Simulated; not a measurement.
# F6Cs2Y, r2SCAN: a self-consistent calculation at fixed positions

Program: an electronic-structure code (development build), plane waves with its own PAW datasets. The system is an isolated atom, molecule or cluster in a periodic box.

## Input

Lengths are in Å, energies in eV and positions fractional. Keys for the starting density, mixing and convergence are left out.

```yaml
crystal:
  lattice:
    - [16.00646, 0.0, 0.0]
    - [0.0, 16.00646, 0.0]
    - [0.0, 0.0, 16.00646]
  atoms:
    - { symbol: F, position: [0.376388461, 0.5, 0.372942606] }
    - { symbol: F, position: [0.376388461, 0.376388461, 0.5] }
    - { symbol: Cs, position: [0.589511804, 0.5, 0.348741198] }
    - { symbol: F, position: [0.5, 0.5, 0.5] }
    - { symbol: F, position: [0.376388461, 0.623611539, 0.5] }
    - { symbol: F, position: [0.679023608, 0.5, 0.5] }
    - { symbol: F, position: [0.376388461, 0.5, 0.627057394] }
    - { symbol: Cs, position: [0.589511804, 0.5, 0.651258802] }
    - { symbol: "Y", position: [0.376388461, 0.5, 0.5] }
kpoints:
  mp_grid: { grid: [1, 1, 1], shift: [0.0, 0.0, 0.0] }
magnetization:
  spin_polarized: false
scf:
  occupations: { method: fermi_dirac }
  lower_state_search: "off"
hamiltonian:
  pseudopotentials: { kind: paw }
  xc: r2scan
basis:
  ecutwfc: 500
```

## Result

- Free energy: -20097.3794 eV per cell, -2233.0422 eV per atom (its zero depends on the PAW datasets)
- Energy extrapolated to zero smearing: -20097.2113 eV per cell
- Valence electrons: 71
- k-points at the start of the run: 1
- Spin: not polarised

Electrons near each atom are the smooth valence density's integral over a sphere (radii in Å: F 0.96, Cs 1.40, Y 1.40). The spheres may overlap, only waves up to 11 Å⁻¹ are summed, and the values aren't ionic charges.

| Atom | Electrons |
|---|---|
| F 1 | 6.70 |
| F 2 | 6.70 |
| Cs 3 | 6.67 |
| F 4 | 6.79 |
| F 5 | 6.70 |
| F 6 | 6.59 |
| F 7 | 6.70 |
| Cs 8 | 6.67 |
| Y 9 | 9.68 |

Long-wave Fourier components of the smooth valence density, as its integral over the cell times exp(-iG·r), in electrons:

| h k l | d, Å | Re | Im |
|---|---|---|---|
| 0 0 1 | 16.006 | -58.6 | 0.00 |
| 0 1 0 | 16.006 | -65.5 | 0.00 |
| 1 0 0 | 16.006 | -51.9 | -12.1 |
| 0 1 1 | 11.318 | 53.4 | 0.00 |
| 0 1 -1 | 11.318 | 53.4 | 0.00 |
| 1 0 1 | 11.318 | 42.3 | 12.4 |
| 1 0 -1 | 11.318 | 42.3 | 12.4 |
| 1 1 0 | 11.318 | 47.9 | 9.17 |
| 1 -1 0 | 11.318 | 47.9 | 9.17 |
| 1 1 1 | 9.241 | -38.6 | -9.42 |
| 1 1 -1 | 9.241 | -38.6 | -9.42 |
| 1 -1 1 | 9.241 | -38.6 | -9.42 |
| 1 -1 -1 | 9.241 | -38.6 | -9.42 |
| 0 0 2 | 8.003 | 32.3 | 0.00 |

This state isn't known to be the ground state.
